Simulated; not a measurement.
# Bi5Ba, PBE with spin-orbit coupling: a self-consistent calculation at fixed positions

Program: an electronic-structure code (development build), plane waves with its own PAW datasets. The cell is a known structure type with other elements put in, at an estimated volume. It was generated, and needn't be a real material.

## Input

Lengths are in Å, energies in eV and positions fractional. Keys for the starting density, mixing and convergence are left out.

```yaml
crystal:
  lattice:
    - [6.510008, 0.0, 0.0]
    - [-3.255004, 5.637838, 0.0]
    - [0.0, 0.0, 5.286536]
  atoms:
    - { symbol: Bi, position: [0.5, 0.0, 0.5] }
    - { symbol: Bi, position: [0.5, 0.5, 0.5] }
    - { symbol: Bi, position: [0.0, 0.5, 0.5] }
    - { symbol: Ba, position: [0.0, 0.0, 0.0] }
    - { symbol: Bi, position: [0.3333, 0.6667, 0.0] }
    - { symbol: Bi, position: [0.6666, 0.3333, 0.0] }
kpoints:
  mp_grid: { grid: [3, 3, 4], shift: [0.0, 0.0, 0.0] }
magnetization:
  noncollinear: true
  spin_orbit: true
scf:
  occupations: { method: fermi_dirac }
hamiltonian:
  pseudopotentials: { kind: paw_fr }
  xc: pbe
basis:
  ecutwfc: 420
```

## Result

- Free energy: -68146.9171 eV per cell, -11357.8195 eV per atom (its zero depends on the PAW datasets)
- Energy extrapolated to zero smearing: -68146.8630 eV per cell
- Valence electrons: 85
- k-points at the start of the run: 12
- Spin: spinor wavefunctions, with every site's spin moment under 0.01 μB

Electrons near each atom are the smooth valence density's integral over a sphere (radii in Å: Bi 1.40, Ba 1.40). The spheres may overlap, only waves up to 11 Å⁻¹ are summed, and the values aren't ionic charges.

| Atom | Electrons |
|---|---|
| Bi 1 | 12.91 |
| Bi 2 | 12.91 |
| Bi 3 | 12.91 |
| Ba 4 | 7.35 |
| Bi 5 | 12.95 |
| Bi 6 | 12.95 |

Long-wave Fourier components of the smooth valence density, as its integral over the cell times exp(-iG·r), in electrons:

| h k l | d, Å | Re | Im |
|---|---|---|---|
| 0 1 0 | 5.638 | -17.5 | 0.00 |
| 1 0 0 | 5.638 | -17.6 | 0.00 |
| 1 -1 0 | 5.638 | -17.6 | 0.00 |
| 0 0 1 | 5.287 | -5.05 | 0.00 |
| 0 1 1 | 3.856 | 4.89 | 0.00 |
| 0 1 -1 | 3.856 | 4.89 | 0.00 |
| 1 0 1 | 3.856 | 4.88 | 0.00 |
| 1 0 -1 | 3.856 | 4.88 | 0.00 |
| 1 -1 1 | 3.856 | 4.88 | 0.00 |
| 1 -1 -1 | 3.856 | 4.88 | 0.00 |
| 1 1 0 | 3.255 | 12.3 | 0.01 |
| 1 -2 0 | 3.255 | 12.3 | 0.01 |
| 2 -1 0 | 3.255 | 12.3 | 0.01 |
| 0 2 0 | 2.819 | 17.7 | 0.00 |

This state isn't known to be the ground state.
